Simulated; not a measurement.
# Ba4I4F4, PBE: a self-consistent calculation at fixed positions

Program: an electronic-structure code (development build), plane waves with its own PAW datasets. The cell is disordered. It was generated, and needn't be a real material.

## Input

Lengths are in Å, energies in eV and positions fractional. Keys for the starting density, mixing and convergence are left out.

```yaml
crystal:
  lattice:
    - [8.416895, 0.877061, 1.397002]
    - [0.251189, 6.377055, 0.688312]
    - [-0.021977, 1.714782, 7.187105]
  atoms:
    - { symbol: Ba, position: [0.056794, 0.2909, 0.92683] }
    - { symbol: Ba, position: [0.750902, 0.515179, 0.513104] }
    - { symbol: Ba, position: [0.556949, 0.086401, 0.199891] }
    - { symbol: Ba, position: [0.840931, 0.884943, 0.797489] }
    - { symbol: I, position: [0.316638, 0.608935, 0.524763] }
    - { symbol: I, position: [0.189574, 0.0772, 0.548999] }
    - { symbol: I, position: [0.478941, 0.13255, 0.66538] }
    - { symbol: I, position: [0.277242, 0.734809, 0.097302] }
    - { symbol: F, position: [0.034231, 0.493244, 0.233288] }
    - { symbol: F, position: [0.690387, 0.480462, 0.939299] }
    - { symbol: F, position: [0.559515, 0.583781, 0.200006] }
    - { symbol: F, position: [0.223697, 0.032194, 0.241293] }
kpoints:
  mp_grid: { grid: [2, 3, 3], shift: [0.5, 0.5, 0.0] }
magnetization:
  spin_polarized: false
scf:
  occupations: { method: fermi_dirac }
  lower_state_search: "off"
hamiltonian:
  pseudopotentials: { kind: paw }
  xc: pbe
basis:
  ecutwfc: 420
```

## Result

- Free energy: -57088.7501 eV per cell, -4757.3958 eV per atom (its zero depends on the PAW datasets)
- Energy extrapolated to zero smearing: -57088.6299 eV per cell
- Valence electrons: 136
- k-points at the start of the run: 9
- Spin: not polarised

Electrons near each atom are the smooth valence density's integral over a sphere (radii in Å: Ba 1.40, I 1.40, F 0.96). The spheres may overlap, only waves up to 11 Å⁻¹ are summed, and the values aren't ionic charges.

| Atom | Electrons |
|---|---|
| Ba 1 | 7.32 |
| Ba 2 | 7.32 |
| Ba 3 | 7.29 |
| Ba 4 | 7.37 |
| I 5 | 15.12 |
| I 6 | 15.16 |
| I 7 | 15.16 |
| I 8 | 15.02 |
| F 9 | 6.63 |
| F 10 | 6.62 |
| F 11 | 6.63 |
| F 12 | 6.69 |

Long-wave Fourier components of the smooth valence density, as the integral over the cell of the density times exp(-iG·r), in electrons:

| h k l | d, Å | Re | Im |
|---|---|---|---|
| 1 0 0 | 8.391 | -15.4 | -30.8 |
| 0 0 1 | 6.898 | -11.3 | -1.94 |
| 0 1 0 | 6.015 | -0.05 | 1.98 |
| 1 0 1 | 5.724 | -3.78 | 14.2 |
| 0 1 1 | 5.468 | 8.13 | 21.0 |
| 1 1 0 | 5.152 | 5.58 | -16.3 |
| 1 1 1 | 5.078 | -6.45 | -11.0 |
| 1 0 -1 | 5.005 | 17.5 | 15.1 |
| 1 -1 0 | 4.662 | -8.77 | -12.2 |
| 1 -1 -1 | 4.207 | -15.7 | -3.48 |
| 2 0 0 | 4.196 | -17.0 | -7.43 |
| 0 1 -1 | 3.957 | -21.1 | -3.29 |
| 2 0 1 | 3.823 | -4.82 | -4.70 |
| 2 1 1 | 3.713 | -1.54 | 27.1 |

This state isn't known to be the ground state.
